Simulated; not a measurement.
# K2Dy2S4, PBE +U: a self-consistent calculation at fixed positions

Program: an electronic-structure code (development build), plane waves with its own PAW datasets. The cell matches entry 2020012 of the Crystallography Open Database, at 0.982 times its volume per atom.

## Input

Lengths are in Å, energies in eV and positions fractional. Keys for the starting density, mixing and convergence are left out.

```yaml
crystal:
  lattice:
    - [4.00743559, 2.31368645, 14.50623094]
    - [-2.00371779, 1.15684322, 7.25311547]
    - [0.0, -2.31369639, 7.25311547]
  atoms:
    - { symbol: K, position: [0.0, 0.0, 0.0] }
    - { symbol: K, position: [0.5, 0.0, 0.0] }
    - { symbol: Dy, position: [0.25, 0.5, 0.5] }
    - { symbol: Dy, position: [0.75, 0.5, 0.5] }
    - { symbol: S, position: [0.11725, 0.2345, 0.2345] }
    - { symbol: S, position: [0.61725, 0.2345, 0.2345] }
    - { symbol: S, position: [0.38275, 0.7655, 0.7655] }
    - { symbol: S, position: [0.88275, 0.7655, 0.7655] }
kpoints:
  mp_grid: { grid: [3, 5, 5], shift: [0.0, 0.5, 0.5] }
magnetization:
  spin_polarized: true
scf:
  occupations: { method: fermi_dirac }
hamiltonian:
  pseudopotentials: { kind: paw }
  xc: pbe
  hubbard:
    projectors: all-electron-ortho-atomic
    sites: [{ species: Dy, l: f, u_eff: 2.95 }]
basis:
  ecutwfc: 420
```

## Result

- Free energy: -27908.5564 eV per cell, -3488.5696 eV per atom (its zero depends on the PAW datasets)
- Energy extrapolated to zero smearing: -27908.5561 eV per cell
- Valence electrons: 82
- k-points at the start of the run: 38 (the crystal's symmetry wasn't imposed)
- Spin: collinear
- Total spin moment of the cell: about 0.0 μB

Electrons near each atom are the smooth valence density's integral over a sphere (radii in Å: K 1.40, Dy 1.40, S 1.32). The spheres may overlap, only waves up to 11 Å⁻¹ are summed, and the values aren't ionic charges. The spin moments are the program's own, from other spheres that don't overlap.

| Atom | Electrons | Spin moment, μB |
|---|---|---|
| K 1 | 7.88 | 0.00 |
| K 2 | 7.88 | 0.00 |
| Dy 3 | 17.71 | -4.93 |
| Dy 4 | 17.71 | 4.93 |
| S 5 | 5.41 | 0.00 |
| S 6 | 5.41 | 0.00 |
| S 7 | 5.41 | 0.00 |
| S 8 | 5.41 | 0.00 |

Long-wave Fourier components of the smooth valence density, as its integral over the cell times exp(-iG·r), in electrons:

| h k l | d, Å | Re | Im |
|---|---|---|---|
| 2 1 1 | 7.253 | -26.4 | 0.00 |
| 4 2 2 | 3.627 | 28.0 | 0.00 |
| 2 0 0 | 3.427 | -14.6 | 0.00 |
| 0 1 0 | 3.427 | -14.6 | 0.00 |
| 0 0 1 | 3.427 | -14.6 | 0.00 |
| 0 1 1 | 3.306 | 25.3 | 0.00 |
| 2 0 1 | 3.306 | 25.3 | 0.00 |
| 2 1 0 | 3.306 | 25.3 | 0.00 |
| 2 1 2 | 2.926 | 44.0 | 0.00 |
| 4 1 1 | 2.926 | 44.0 | 0.00 |
| 2 2 1 | 2.926 | 44.0 | 0.00 |
| 2 2 2 | 2.713 | -9.89 | 0.00 |
| 4 1 2 | 2.713 | -9.85 | 0.00 |
| 4 2 1 | 2.713 | -9.85 | 0.00 |

This state isn't known to be the ground state. An open f shell has many self-consistent states, and a run often ends in a higher one.
